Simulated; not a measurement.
# WCl6, PBE with spin-orbit coupling: a self-consistent calculation at fixed positions

Program: an electronic-structure code (development build), plane waves with its own PAW datasets. The cell is strained, with displaced atoms. It was generated, and needn't be a real material.

## Input

Lengths are in Å, energies in eV and positions fractional. Keys for the starting density, mixing and convergence are left out.

```yaml
crystal:
  lattice:
    - [3.055896, 5.122676, 0.075985]
    - [-2.958122, 5.066226, 0.211137]
    - [-3.114143, 1.821315, 5.506081]
  atoms:
    - { symbol: W, position: [0.990734, 0.006103, 0.997716] }
    - { symbol: Cl, position: [0.379146, 0.828245, 0.257688] }
    - { symbol: Cl, position: [0.800026, 0.136737, 0.231852] }
    - { symbol: Cl, position: [0.079884, 0.528837, 0.245297] }
    - { symbol: Cl, position: [0.626634, 0.154456, 0.75852] }
    - { symbol: Cl, position: [0.223541, 0.859254, 0.753016] }
    - { symbol: Cl, position: [0.9149, 0.454635, 0.758714] }
kpoints:
  mp_grid: { grid: [4, 4, 4], shift: [0.0, 0.5, 0.5] }
magnetization:
  noncollinear: true
  spin_orbit: true
scf:
  occupations: { method: fermi_dirac }
hamiltonian:
  pseudopotentials: { kind: paw_fr }
  xc: pbe
basis:
  ecutwfc: 420
```

## Result

- Free energy: -16890.9500 eV per cell, -2412.9929 eV per atom (its zero depends on the PAW datasets)
- Energy extrapolated to zero smearing: -16890.9498 eV per cell
- Valence electrons: 56
- k-points at the start of the run: 32
- Spin: spinor wavefunctions, with every site's spin moment under 0.01 μB

Electrons near each atom are the smooth valence density's integral over a sphere (radii in Å: W 1.40, Cl 1.28). The spheres may overlap, only waves up to 11 Å⁻¹ are summed, and the values aren't ionic charges.

| Atom | Electrons |
|---|---|
| W 1 | 13.21 |
| Cl 2 | 6.28 |
| Cl 3 | 6.37 |
| Cl 4 | 6.35 |
| Cl 5 | 6.33 |
| Cl 6 | 6.25 |
| Cl 7 | 6.45 |

Long-wave Fourier components of the smooth valence density, as its integral over the cell times exp(-iG·r), in electrons:

| h k l | d, Å | Re | Im |
|---|---|---|---|
| 0 0 1 | 5.380 | 12.3 | 0.16 |
| 0 1 1 | 4.985 | 14.1 | -0.56 |
| 1 0 0 | 4.952 | 14.7 | 0.60 |
| 1 1 0 | 4.775 | 14.6 | -0.87 |
| 1 1 1 | 4.419 | 11.7 | 0.87 |
| 1 0 -1 | 4.406 | 12.7 | 2.00 |
| 0 1 0 | 4.200 | 11.5 | -0.43 |
| 0 1 2 | 3.281 | 5.73 | -0.41 |
| 1 0 1 | 3.176 | 6.21 | 0.77 |
| 1 1 -1 | 3.077 | 6.42 | 0.46 |
| 1 -1 -1 | 3.004 | -2.59 | 1.54 |
| 2 1 0 | 2.980 | -2.21 | 0.52 |
| 1 2 1 | 2.928 | -2.73 | -0.75 |
| 1 1 2 | 2.799 | 4.76 | 0.48 |

This state isn't known to be the ground state.
